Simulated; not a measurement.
# Sb2Au2Na4, r2SCAN: a self-consistent calculation at fixed positions

Program: an electronic-structure code (development build), plane waves with its own PAW datasets. The cell is a known structure type with other elements put in, at an estimated volume, with no exact symmetry. It was generated, and needn't be a real material.

## Input

Lengths are in Å, energies in eV and positions fractional. Keys for the starting density, mixing and convergence are left out.

```yaml
crystal:
  lattice:
    - [4.68737264, 3.82033644, 0.0296557]
    - [4.64305052, -3.7659496, -0.01506976]
    - [-0.00918154, -0.0345465, -5.86919582]
  atoms:
    - { symbol: Sb, position: [0.225618, 0.766529, 0.751131] }
    - { symbol: Sb, position: [0.822866, 0.209543, 0.23329] }
    - { symbol: Au, position: [0.488049, 0.479854, 0.961453] }
    - { symbol: Au, position: [0.492252, 0.505645, 0.467829] }
    - { symbol: Na, position: [0.646094, 0.872467, 0.792383] }
    - { symbol: Na, position: [0.372405, 0.011738, 0.200028] }
    - { symbol: Na, position: [0.01413, 0.631786, 0.208724] }
    - { symbol: Na, position: [0.981527, 0.295124, 0.764525] }
kpoints:
  mp_grid: { grid: [3, 3, 3], shift: [0.0, 0.0, 0.0] }
magnetization:
  spin_polarized: false
scf:
  occupations: { method: fermi_dirac }
  lower_state_search: "off"
hamiltonian:
  pseudopotentials: { kind: paw }
  xc: r2scan
basis:
  ecutwfc: 500
```

## Result

- Free energy: -45283.0139 eV per cell, -5660.3767 eV per atom (its zero depends on the PAW datasets)
- Energy extrapolated to zero smearing: -45283.0107 eV per cell
- Valence electrons: 104
- k-points at the start of the run: 14
- Spin: not polarised

Electrons near each atom are the smooth valence density's integral over a sphere (radii in Å: Sb 1.40, Au 1.40, Na 1.40). The spheres may overlap, only waves up to 11 Å⁻¹ are summed, and the values aren't ionic charges.

| Atom | Electrons |
|---|---|
| Sb 1 | 13.39 |
| Sb 2 | 13.18 |
| Au 3 | 18.01 |
| Au 4 | 17.88 |
| Na 5 | 8.32 |
| Na 6 | 8.23 |
| Na 7 | 8.26 |
| Na 8 | 8.25 |

Long-wave Fourier components of the smooth valence density, as the integral over the cell of the density times exp(-iG·r), in electrons:

| h k l | d, Å | Re | Im |
|---|---|---|---|
| 1 0 0 | 5.920 | -20.0 | -2.39 |
| 0 0 1 | 5.869 | 8.69 | 1.04 |
| 0 1 0 | 5.852 | -22.6 | 2.20 |
| 1 1 0 | 4.665 | 34.7 | -4.21 |
| 1 0 -1 | 4.191 | -8.51 | 3.46 |
| 0 1 1 | 4.159 | -11.9 | -2.84 |
| 1 0 1 | 4.145 | 9.40 | -2.62 |
| 0 1 -1 | 4.129 | 17.3 | 0.05 |
| 1 -1 0 | 3.793 | -2.25 | 8.13 |
| 1 1 -1 | 3.657 | -7.97 | -0.19 |
| 1 1 1 | 3.647 | 0.02 | 3.77 |
| 1 -1 -1 | 3.203 | 9.58 | -7.23 |
| 1 -1 1 | 3.168 | -16.7 | 4.40 |
| 2 0 0 | 2.960 | 20.4 | 7.81 |

This state isn't known to be the ground state.
